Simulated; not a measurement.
# Cd2Er4Se8, a composed functional: a self-consistent calculation at fixed positions

Program: an electronic-structure code (development build), plane waves with its own PAW datasets. The cell is a known structure type with other elements put in, at an estimated volume. It was generated, and needn't be a real material.

## Input

Lengths are in Å, energies in eV and positions fractional. Keys for the starting density, mixing and convergence are left out.

```yaml
crystal:
  lattice:
    - [0.0, 5.779955, 5.779955]
    - [5.779955, 0.0, 5.779955]
    - [5.779955, 5.779955, 0.0]
  atoms:
    - { symbol: Cd, position: [0.0, 0.0, 0.0] }
    - { symbol: Cd, position: [0.25, 0.25, 0.25] }
    - { symbol: Er, position: [0.625, 0.625, 0.625] }
    - { symbol: Er, position: [0.125, 0.625, 0.625] }
    - { symbol: Er, position: [0.625, 0.625, 0.125] }
    - { symbol: Er, position: [0.625, 0.125, 0.625] }
    - { symbol: Se, position: [0.378, 0.378, 0.378] }
    - { symbol: Se, position: [0.384, 0.872, 0.872] }
    - { symbol: Se, position: [0.378, 0.378, 0.866] }
    - { symbol: Se, position: [0.872, 0.384, 0.872] }
    - { symbol: Se, position: [0.866, 0.378, 0.378] }
    - { symbol: Se, position: [0.872, 0.872, 0.872] }
    - { symbol: Se, position: [0.378, 0.866, 0.378] }
    - { symbol: Se, position: [0.872, 0.872, 0.384] }
kpoints:
  mp_grid: { grid: [3, 3, 3], shift: [0.0, 0.0, 0.0] }
magnetization:
  spin_polarized: false
scf:
  occupations: { method: fermi_dirac }
  lower_state_search: "off"
hamiltonian:
  pseudopotentials: { kind: paw }
  xc:
    exchange: { pbe: { weight: 1.0, kappa: 1.177, mu: 0.2601 } }
    correlation: pbesol
basis:
  ecutwfc: 420
```

## Result

- Free energy: -109275.8764 eV per cell, -7805.4197 eV per atom (its zero depends on the PAW datasets)
- Energy extrapolated to zero smearing: -109274.7568 eV per cell
- Valence electrons: 256
- k-points at the start of the run: 4
- Spin: not polarised

Electrons near each atom are the smooth valence density's integral over a sphere (radii in Å: Cd 1.40, Er 1.40, Se 1.40). The spheres may overlap, only waves up to 11 Å⁻¹ are summed, and the values aren't ionic charges.

| Atom | Electrons |
|---|---|
| Cd 1 | 18.81 |
| Cd 2 | 18.81 |
| Er 3 | 19.93 |
| Er 4 | 19.93 |
| Er 5 | 19.93 |
| Er 6 | 19.93 |
| Se 7 | 15.12 |
| Se 8 | 15.12 |
| Se 9 | 15.12 |
| Se 10 | 15.12 |
| Se 11 | 15.12 |
| Se 12 | 15.12 |
| Se 13 | 15.12 |
| Se 14 | 15.12 |

Long-wave Fourier components of the smooth valence density, as its integral over the cell times exp(-iG·r), in electrons:

| h k l | d, Å | Re | Im |
|---|---|---|---|
| 0 0 1 | 6.674 | -12.1 | 12.1 |
| 0 1 0 | 6.674 | -12.1 | 12.1 |
| 1 0 0 | 6.674 | -12.1 | 12.1 |
| 1 1 1 | 6.674 | -12.1 | -12.1 |
| 0 1 -1 | 4.087 | 31.6 | 0.00 |
| 1 0 -1 | 4.087 | 31.6 | 0.00 |
| 1 1 2 | 4.087 | 31.6 | 0.00 |
| 1 2 1 | 4.087 | 31.6 | 0.00 |
| 1 -1 0 | 4.087 | 31.6 | 0.00 |
| 2 1 1 | 4.087 | 31.6 | 0.00 |
| 0 1 2 | 3.485 | 36.4 | 36.4 |
| 0 2 1 | 3.485 | 36.4 | 36.4 |
| 1 0 2 | 3.485 | 36.4 | 36.4 |
| 1 1 -1 | 3.485 | 36.4 | -36.4 |

This state isn't known to be the ground state.
